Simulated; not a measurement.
# LaNiO3, r2SCAN0: a self-consistent calculation at fixed positions

Program: an electronic-structure code (development build), plane waves with its own PAW datasets. The cell is a known structure type with other elements put in, at an estimated volume. It was generated, and needn't be a real material.

## Input

Lengths are in Å, energies in eV and positions fractional. Keys for the starting density, mixing and convergence are left out.

```yaml
crystal:
  lattice:
    - [3.851005, 0.0, 0.0]
    - [0.0, 3.851005, 0.0]
    - [0.0, 0.0, 3.851005]
  atoms:
    - { symbol: La, position: [0.0, 0.0, 0.0] }
    - { symbol: Ni, position: [0.5, 0.5, 0.5], spin: 2.0 }
    - { symbol: O, position: [0.5, 0.5, 0.0] }
    - { symbol: O, position: [0.0, 0.5, 0.5] }
    - { symbol: O, position: [0.5, 0.0, 0.5] }
kpoints:
  mp_grid: { grid: [3, 3, 3], shift: [0, 0, 0] }
magnetization:
  spin_polarized: true
scf:
  occupations: { method: fermi_dirac }
hamiltonian:
  pseudopotentials: { kind: paw }
  xc: r2scan0
basis:
  ecutwfc: 500
```

## Result

The hybrid ran on the mesh above. Its free energy and density were then corrected to a 5×5×5 mesh, by adding the change that an r2SCAN run showed between the two meshes.

- Free energy: -13816.5256 eV per cell, -2763.3051 eV per atom (its zero depends on the PAW datasets)
- Valence electrons: 47
- k-points at the start of the run: 4
- Spin: collinear
- Total spin moment of the cell: about 1.1 μB

Electrons near each atom are the smooth valence density's integral over a sphere (radii in Å: La 1.40, Ni 1.38, O 0.95). The spheres may overlap, only waves up to 11 Å⁻¹ are summed, and the values aren't ionic charges. The spin moments are the program's own, from other spheres that don't overlap.

| Atom | Electrons | Spin moment, μB |
|---|---|---|
| La 1 | 7.94 | 0.01 |
| Ni 2 | 18.58 | 1.30 |
| O 3 | 5.75 | -0.13 |
| O 4 | 5.75 | -0.13 |
| O 5 | 5.75 | -0.13 |

Long-wave Fourier components of the smooth valence density, as its integral over the cell times exp(-iG·r), in electrons:

| h k l | d, Å | Re | Im |
|---|---|---|---|
| 0 0 1 | 3.851 | -14.3 | 0.00 |
| 0 1 0 | 3.851 | -14.3 | 0.00 |
| 1 0 0 | 3.851 | -14.3 | 0.00 |
| 0 1 1 | 2.723 | 11.8 | 0.00 |
| 0 1 -1 | 2.723 | 11.8 | 0.00 |
| 1 0 1 | 2.723 | 11.8 | 0.00 |
| 1 0 -1 | 2.723 | 11.8 | 0.00 |
| 1 1 0 | 2.723 | 11.8 | 0.00 |
| 1 -1 0 | 2.723 | 11.8 | 0.00 |
| 1 1 1 | 2.223 | 1.20 | 0.00 |
| 1 1 -1 | 2.223 | 1.20 | 0.00 |
| 1 -1 1 | 2.223 | 1.20 | 0.00 |
| 1 -1 -1 | 2.223 | 1.20 | 0.00 |
| 0 0 2 | 1.925 | 19.9 | 0.00 |

This state isn't known to be the ground state.
